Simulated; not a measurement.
# Hf2Ge2Te8, BLYP: a self-consistent calculation at fixed positions

Program: an electronic-structure code (development build), plane waves with its own PAW datasets. The cell is a crystal's, with a point defect. It was generated, and needn't be a real material.

## Input

Lengths are in Å, energies in eV and positions fractional. Keys for the starting density, mixing and convergence are left out.

```yaml
crystal:
  lattice:
    - [4.01904, 0.007009, -0.032455]
    - [1.995471, -8.085406, -0.15057]
    - [0.089491, -0.184812, -10.986455]
  atoms:
    - { symbol: Hf, position: [0.647096, 0.690389, 0.771409] }
    - { symbol: Hf, position: [0.3489, 0.307018, 0.269677] }
    - { symbol: Ge, position: [0.238586, 0.543994, 0.456259] }
    - { symbol: Te, position: [0.766558, 0.455344, 0.95695] }
    - { symbol: Te, position: [0.025486, 0.958928, 0.743342] }
    - { symbol: Te, position: [0.989251, 0.035756, 0.240793] }
    - { symbol: Te, position: [0.086121, 0.79565, 0.960678] }
    - { symbol: Te, position: [0.898379, 0.204315, 0.462841] }
    - { symbol: Te, position: [0.285701, 0.439918, 0.697866] }
    - { symbol: Te, position: [0.722523, 0.555339, 0.198468] }
    - { symbol: Ge, position: [0.37925, 0.238712, 0.003614] }
    - { symbol: Te, position: [0.607317, 0.764809, 0.494023] }
kpoints:
  mp_grid: { grid: [5, 3, 2], shift: [0.0, 0.5, 0.0] }
magnetization:
  spin_polarized: false
scf:
  occupations: { method: fermi_dirac }
  lower_state_search: "off"
hamiltonian:
  pseudopotentials: { kind: paw }
  xc: blyp
basis:
  ecutwfc: 420
```

## Result

- Free energy: -96080.6842 eV per cell, -8006.7237 eV per atom (its zero depends on the PAW datasets)
- Energy extrapolated to zero smearing: -96080.6335 eV per cell
- Valence electrons: 208
- k-points at the start of the run: 16
- Spin: not polarised

Electrons near each atom are the smooth valence density's integral over a sphere (radii in Å: Hf 1.40, Ge 1.40, Te 1.40). The spheres may overlap, only waves up to 11 Å⁻¹ are summed, and the values aren't ionic charges.

| Atom | Electrons |
|---|---|
| Hf 1 | 23.95 |
| Hf 2 | 23.90 |
| Ge 3 | 12.83 |
| Te 4 | 14.26 |
| Te 5 | 14.16 |
| Te 6 | 14.11 |
| Te 7 | 14.17 |
| Te 8 | 14.11 |
| Te 9 | 14.20 |
| Te 10 | 14.19 |
| Ge 11 | 12.75 |
| Te 12 | 14.14 |

Long-wave Fourier components of the smooth valence density, as the integral over the cell of the density times exp(-iG·r), in electrons:

| h k l | d, Å | Re | Im |
|---|---|---|---|
| 0 0 1 | 10.981 | 0.34 | -0.31 |
| 0 1 0 | 8.085 | -32.4 | 0.92 |
| 0 1 1 | 6.617 | -46.5 | 0.24 |
| 0 1 -1 | 6.409 | 43.2 | 1.40 |
| 0 0 2 | 5.490 | -20.5 | 18.7 |
| 0 1 2 | 4.614 | -4.50 | -0.41 |
| 0 1 -2 | 4.473 | 0.15 | 1.28 |
| 0 2 0 | 4.043 | -15.0 | 1.63 |
| 1 0 0 | 3.904 | -1.92 | -0.49 |
| 1 1 0 | 3.897 | 2.62 | -1.35 |
| 0 2 1 | 3.836 | -3.40 | 11.0 |
| 0 2 -1 | 3.753 | 4.59 | 10.3 |
| 1 1 1 | 3.700 | 10.3 | -1.68 |
| 1 0 1 | 3.687 | -9.20 | 5.60 |

This state isn't known to be the ground state.
